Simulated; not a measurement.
# F8P2I2, PBEsol: a self-consistent calculation at fixed positions

Program: an electronic-structure code (development build), plane waves with its own PAW datasets. The cell is a known structure type with other elements put in, then strained and with its atoms displaced. It was generated, and needn't be a real material.

## Input

Lengths are in Å, energies in eV and positions fractional. Keys for the starting density, mixing and convergence are left out.

```yaml
crystal:
  lattice:
    - [3.06512, 4.627736, 0.040473]
    - [3.100415, -4.651375, -0.063957]
    - [0.028132, -0.083788, -7.392303]
  atoms:
    - { symbol: F, position: [0.707858, 0.769035, 0.750682] }
    - { symbol: F, position: [0.295407, 0.21796, 0.252] }
    - { symbol: F, position: [0.766095, 0.698239, 0.25559] }
    - { symbol: F, position: [0.217389, 0.28957, 0.750738] }
    - { symbol: P, position: [0.342568, 0.646505, 0.742733] }
    - { symbol: P, position: [0.642923, 0.349527, 0.247739] }
    - { symbol: I, position: [0.988761, 0.982464, 0.999901] }
    - { symbol: I, position: [0.997165, 0.000867, 0.502095] }
    - { symbol: F, position: [0.242658, 0.757125, 0.939768] }
    - { symbol: F, position: [0.759087, 0.238316, 0.4492] }
    - { symbol: F, position: [0.753554, 0.247266, 0.051593] }
    - { symbol: F, position: [0.252479, 0.765809, 0.555149] }
kpoints:
  mp_grid: { grid: [4, 4, 3], shift: [0.0, 0.0, 0.5] }
magnetization:
  spin_polarized: false
scf:
  occupations: { method: fermi_dirac }
  lower_state_search: "off"
hamiltonian:
  pseudopotentials: { kind: paw }
  xc: pbesol
basis:
  ecutwfc: 420
```

## Result

- Free energy: -22735.6988 eV per cell, -1894.6416 eV per atom (its zero depends on the PAW datasets)
- Energy extrapolated to zero smearing: -22735.6021 eV per cell
- Valence electrons: 100
- k-points at the start of the run: 26
- Spin: not polarised

Electrons near each atom are the smooth valence density's integral over a sphere (radii in Å: F 0.96, P 1.39, I 1.40). The spheres may overlap, only waves up to 11 Å⁻¹ are summed, and the values aren't ionic charges.

| Atom | Electrons |
|---|---|
| F 1 | 6.67 |
| F 2 | 6.70 |
| F 3 | 6.69 |
| F 4 | 6.68 |
| P 5 | 5.82 |
| P 6 | 5.70 |
| I 7 | 15.05 |
| I 8 | 15.07 |
| F 9 | 6.69 |
| F 10 | 6.69 |
| F 11 | 6.68 |
| F 12 | 6.74 |

Long-wave Fourier components of the smooth valence density, as its integral over the cell times exp(-iG·r), in electrons:

| h k l | d, Å | Re | Im |
|---|---|---|---|
| 0 0 1 | 7.391 | -0.42 | 0.74 |
| 0 1 0 | 5.153 | 23.7 | 1.27 |
| 1 0 0 | 5.117 | 23.0 | 1.25 |
| 1 -1 0 | 4.639 | 22.7 | -0.73 |
| 0 1 1 | 4.264 | -13.4 | 1.37 |
| 1 0 -1 | 4.219 | -12.5 | -0.31 |
| 1 0 1 | 4.195 | 12.8 | 1.71 |
| 0 1 -1 | 4.190 | 12.0 | 0.98 |
| 1 -1 -1 | 3.969 | 14.0 | -1.10 |
| 1 -1 1 | 3.890 | -14.2 | -1.49 |
| 0 0 2 | 3.695 | 13.9 | 0.36 |
| 1 1 0 | 3.083 | 23.5 | 0.26 |
| 0 1 2 | 3.030 | 24.0 | 0.32 |
| 1 0 -2 | 3.005 | 23.8 | 1.26 |

This state isn't known to be the ground state.
